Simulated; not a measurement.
# Ag6Te4Cs2, a composed functional: a self-consistent calculation at fixed positions

Program: an electronic-structure code (development build), plane waves with its own PAW datasets. The cell is a known structure type with other elements put in, then strained and with its atoms displaced. It was generated, and needn't be a real material.

## Input

Lengths are in Å, energies in eV and positions fractional. Keys for the starting density, mixing and convergence are left out.

```yaml
crystal:
  lattice:
    - [0.002439, 4.753696, -0.049226]
    - [8.929141, -2.372215, 0.189049]
    - [3.493198, 0.091817, -8.751244]
  atoms:
    - { symbol: Ag, position: [0.672366, 0.383613, 0.534594] }
    - { symbol: Ag, position: [0.31197, 0.605681, 0.470138] }
    - { symbol: Te, position: [0.518133, 0.036684, 0.790173] }
    - { symbol: Te, position: [0.495653, 0.973032, 0.224754] }
    - { symbol: Te, position: [0.194513, 0.379053, 0.295041] }
    - { symbol: Te, position: [0.776414, 0.593926, 0.71152] }
    - { symbol: Ag, position: [0.070431, 0.135683, 0.587552] }
    - { symbol: Ag, position: [0.939989, 0.873198, 0.417464] }
    - { symbol: Cs, position: [0.155829, 0.265809, 0.943041] }
    - { symbol: Cs, position: [0.87774, 0.732937, 0.045381] }
    - { symbol: Ag, position: [0.575873, 0.189329, 0.362901] }
    - { symbol: Ag, position: [0.435389, 0.836235, 0.620576] }
kpoints:
  mp_grid: { grid: [4, 2, 2], shift: [0.5, 0.5, 0.0] }
magnetization:
  spin_polarized: false
scf:
  occupations: { method: fermi_dirac, width: 0.0405 }
  lower_state_search: "off"
hamiltonian:
  pseudopotentials: { kind: paw }
  xc: { exchange: rpbe, correlation: pbe }
basis:
  ecutwfc: 420
```

## Result

- Free energy: -84911.8751 eV per cell, -7075.9896 eV per atom (its zero depends on the PAW datasets)
- Energy extrapolated to zero smearing: -84911.8751 eV per cell
- Valence electrons: 196
- k-points at the start of the run: 8
- Spin: not polarised

Electrons near each atom are the smooth valence density's integral over a sphere (radii in Å: Ag 1.40, Te 1.40, Cs 1.40). The spheres may overlap, only waves up to 11 Å⁻¹ are summed, and the values aren't ionic charges.

| Atom | Electrons |
|---|---|
| Ag 1 | 17.94 |
| Ag 2 | 17.88 |
| Te 3 | 14.11 |
| Te 4 | 14.12 |
| Te 5 | 14.09 |
| Te 6 | 14.06 |
| Ag 7 | 17.94 |
| Ag 8 | 17.93 |
| Cs 9 | 6.71 |
| Cs 10 | 6.71 |
| Ag 11 | 18.06 |
| Ag 12 | 17.95 |

Long-wave Fourier components of the smooth valence density, as its integral over the cell times exp(-iG·r), in electrons:

| h k l | d, Å | Re | Im |
|---|---|---|---|
| 0 0 1 | 8.813 | -78.2 | 0.16 |
| 0 1 0 | 8.355 | 17.3 | -5.73 |
| 0 1 1 | 7.538 | -7.06 | 0.33 |
| 0 1 -1 | 5.212 | 16.4 | 2.27 |
| 0 1 2 | 4.631 | -2.77 | 5.17 |
| 1 -1 0 | 4.579 | -11.1 | -1.81 |
| 1 0 0 | 4.564 | -24.6 | 0.32 |
| 0 2 1 | 4.429 | 26.4 | -0.07 |
| 0 0 2 | 4.406 | 6.47 | 2.12 |
| 1 0 1 | 4.260 | -4.20 | -0.13 |
| 1 -1 -1 | 4.198 | -8.59 | -2.52 |
| 0 2 0 | 4.177 | 2.27 | 2.90 |
| 1 -1 1 | 3.941 | 6.65 | 0.43 |
| 1 0 -1 | 3.873 | 17.4 | 2.55 |

This state isn't known to be the ground state.
